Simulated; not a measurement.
# Rb4S4Mn2, PBE: a self-consistent calculation at fixed positions

Program: an electronic-structure code (development build), plane waves with its own PAW datasets. The cell is a known structure type with other elements put in, then strained and with its atoms displaced. It was generated, and needn't be a real material.

## Input

Lengths are in Å, energies in eV and positions fractional. Keys for the starting density, mixing and convergence are left out.

```yaml
crystal:
  lattice:
    - [0.010622, 0.000967, 6.574523]
    - [7.293296, -0.006451, 0.011879]
    - [3.635322, 6.812415, -3.280314]
  atoms:
    - { symbol: Rb, position: [0.148398, 0.198487, 0.270893] }
    - { symbol: Rb, position: [0.844858, 0.757672, 0.714716] }
    - { symbol: Rb, position: [0.326854, 0.515754, 0.672922] }
    - { symbol: Rb, position: [0.633164, 0.528417, 0.271009] }
    - { symbol: S, position: [0.993358, 0.272497, 0.85573] }
    - { symbol: S, position: [0.033662, 0.721372, 0.160322] }
    - { symbol: S, position: [0.55241, 0.116685, 0.173408] }
    - { symbol: S, position: [0.35976, 0.95745, 0.757516] }
    - { symbol: Mn, position: [0.216988, 0.015683, 0.98692] }
    - { symbol: Mn, position: [0.788252, 0.02521, 0.014735] }
kpoints:
  mp_grid: { grid: [3, 3, 3], shift: [0.5, 0.5, 0.0] }
magnetization:
  spin_polarized: false
scf:
  occupations: { method: fermi_dirac }
  lower_state_search: "off"
hamiltonian:
  pseudopotentials: { kind: paw }
  xc: pbe
basis:
  ecutwfc: 420
```

## Result

- Free energy: -24479.0932 eV per cell, -2447.9093 eV per atom (its zero depends on the PAW datasets)
- Energy extrapolated to zero smearing: -24478.8593 eV per cell
- Valence electrons: 90
- k-points at the start of the run: 14
- Spin: not polarised

Electrons near each atom are the smooth valence density's integral over a sphere (radii in Å: Rb 1.40, S 1.32, Mn 1.40). The spheres may overlap, only waves up to 11 Å⁻¹ are summed, and the values aren't ionic charges.

| Atom | Electrons |
|---|---|
| Rb 1 | 7.50 |
| Rb 2 | 7.46 |
| Rb 3 | 7.45 |
| Rb 4 | 7.45 |
| S 5 | 5.63 |
| S 6 | 5.30 |
| S 7 | 5.21 |
| S 8 | 5.14 |
| Mn 9 | 14.67 |
| Mn 10 | 14.19 |

Long-wave Fourier components of the smooth valence density, as its integral over the cell times exp(-iG·r), in electrons:

| h k l | d, Å | Re | Im |
|---|---|---|---|
| 0 0 1 | 6.816 | 29.3 | -0.78 |
| 0 1 0 | 6.436 | 22.8 | -3.27 |
| 0 1 1 | 6.426 | 22.4 | -6.18 |
| 1 0 0 | 5.923 | 8.09 | -4.12 |
| 1 0 -1 | 5.921 | 4.00 | -0.39 |
| 1 1 0 | 4.891 | 0.04 | -2.57 |
| 1 -1 -1 | 4.875 | 5.33 | 0.94 |
| 1 1 -1 | 3.976 | 6.07 | 0.55 |
| 1 1 1 | 3.972 | 2.79 | -3.50 |
| 1 -1 0 | 3.968 | 12.2 | -2.41 |
| 1 -1 -2 | 3.963 | -3.68 | 3.08 |
| 0 1 -1 | 3.860 | 33.9 | -5.55 |
| 0 1 2 | 3.854 | 32.7 | -3.16 |
| 1 0 1 | 3.739 | 12.8 | 2.92 |

This state isn't known to be the ground state.
